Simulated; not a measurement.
# Pd4Na2, BLYP: a self-consistent calculation at fixed positions

Program: an electronic-structure code (development build), plane waves with its own PAW datasets. The cell is a known structure type with other elements put in, at an estimated volume. It was generated, and needn't be a real material.

## Input

Lengths are in Å, energies in eV and positions fractional. Keys for the starting density, mixing and convergence are left out.

```yaml
crystal:
  lattice:
    - [5.289737, 0.0, 0.0]
    - [0.0, 5.780513, 0.0]
    - [0.0, 0.0, 3.505897]
  atoms:
    - { symbol: Pd, position: [0.25, 0.34489, 0.0] }
    - { symbol: Pd, position: [0.75, 0.65511, 0.0] }
    - { symbol: Pd, position: [0.75, 0.15511, 0.5] }
    - { symbol: Pd, position: [0.25, 0.84489, 0.5] }
    - { symbol: Na, position: [0.0, 0.0, 0.0] }
    - { symbol: Na, position: [0.5, 0.5, 0.5] }
kpoints:
  mp_grid: { grid: [4, 3, 5], shift: [0.5, 0.5, 0.0] }
magnetization:
  spin_polarized: false
scf:
  occupations: { method: fermi_dirac }
  lower_state_search: "off"
hamiltonian:
  pseudopotentials: { kind: paw }
  xc: blyp
basis:
  ecutwfc: 420
```

## Result

- Free energy: -30924.2329 eV per cell, -5154.0388 eV per atom (its zero depends on the PAW datasets)
- Energy extrapolated to zero smearing: -30924.1894 eV per cell
- Valence electrons: 90
- k-points at the start of the run: 12
- Spin: not polarised

Electrons near each atom are the smooth valence density's integral over a sphere (radii in Å: Pd 1.40, Na 1.40). The spheres may overlap, only waves up to 11 Å⁻¹ are summed, and the values aren't ionic charges.

| Atom | Electrons |
|---|---|
| Pd 1 | 17.15 |
| Pd 2 | 17.15 |
| Pd 3 | 17.15 |
| Pd 4 | 17.15 |
| Na 5 | 9.29 |
| Na 6 | 9.29 |

Long-wave Fourier components of the smooth valence density, as its integral over the cell times exp(-iG·r), in electrons:

| h k l | d, Å | Re | Im |
|---|---|---|---|
| 1 1 0 | 3.902 | 14.6 | 0.00 |
| 1 -1 0 | 3.902 | 14.6 | 0.00 |
| 0 1 1 | 2.998 | -13.0 | 0.00 |
| 0 1 -1 | 2.998 | -13.0 | 0.00 |
| 1 0 1 | 2.922 | 13.0 | 0.00 |
| 1 0 -1 | 2.922 | 13.0 | 0.00 |
| 0 2 0 | 2.890 | -3.72 | 0.00 |
| 2 0 0 | 2.645 | -29.4 | 0.00 |
| 1 1 1 | 2.608 | -34.2 | 0.00 |
| 1 1 -1 | 2.608 | -34.2 | 0.00 |
| 1 -1 1 | 2.608 | 34.2 | 0.00 |
| 1 -1 -1 | 2.608 | 34.2 | 0.00 |
| 1 2 0 | 2.536 | 37.4 | 0.00 |
| 1 -2 0 | 2.536 | -37.4 | 0.00 |

This state isn't known to be the ground state.
